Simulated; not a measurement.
# Eu, PBE: a self-consistent calculation at fixed positions

Program: an electronic-structure code (development build), plane waves with its own PAW datasets. The system is an isolated atom, molecule or cluster in a periodic box.

## Input

Lengths are in Å, energies in eV and positions fractional. Keys for the starting density, mixing and convergence are left out.

```yaml
crystal:
  lattice:
    - [5.785408, 0.0, 0.0]
    - [0.0, 9.156057, 0.0]
    - [0.0, 0.0, 6.551402]
  atoms:
    - { symbol: Eu, position: [0.503987, 0.671266, 0.00516] }
kpoints:
  mp_grid: { grid: [1, 1, 1], shift: [0.0, 0.0, 0.0] }
magnetization:
  spin_polarized: false
scf:
  occupations: { method: fermi_dirac }
  lower_state_search: "off"
hamiltonian:
  pseudopotentials: { kind: paw }
  xc: pbe
basis:
  ecutwfc: 420
```

## Result

- Free energy: -8758.3679 eV per cell, -8758.3679 eV per atom (its zero depends on the PAW datasets)
- Energy extrapolated to zero smearing: -8757.8847 eV per cell
- Valence electrons: 17
- k-points at the start of the run: 1
- Spin: not polarised

Electrons near each atom are the smooth valence density's integral over a sphere (radii in Å: Eu 1.40). The spheres may overlap, only waves up to 11 Å⁻¹ are summed, and the values aren't ionic charges.

| Atom | Electrons |
|---|---|
| Eu 1 | 14.63 |

Long-wave Fourier components of the smooth valence density, as its integral over the cell times exp(-iG·r), in electrons:

| h k l | d, Å | Re | Im |
|---|---|---|---|
| 0 1 0 | 9.156 | -7.41 | 13.7 |
| 0 0 1 | 6.551 | 14.3 | -0.46 |
| 1 0 0 | 5.785 | -13.7 | 0.34 |
| 0 1 1 | 5.328 | -6.01 | 12.1 |
| 0 1 -1 | 5.328 | -6.78 | 11.7 |
| 1 1 0 | 4.891 | 5.85 | -11.5 |
| 1 -1 0 | 4.891 | 6.42 | 11.2 |
| 0 2 0 | 4.578 | -7.04 | -10.7 |
| 1 0 1 | 4.337 | -12.2 | 0.70 |
| 1 0 -1 | 4.337 | -12.2 | -0.09 |
| 1 1 1 | 3.919 | 4.94 | -10.6 |
| 1 1 -1 | 3.919 | 5.61 | -10.2 |
| 1 -1 1 | 3.919 | 6.12 | 9.93 |
| 1 -1 -1 | 3.919 | 5.46 | 10.3 |

This state isn't known to be the ground state.
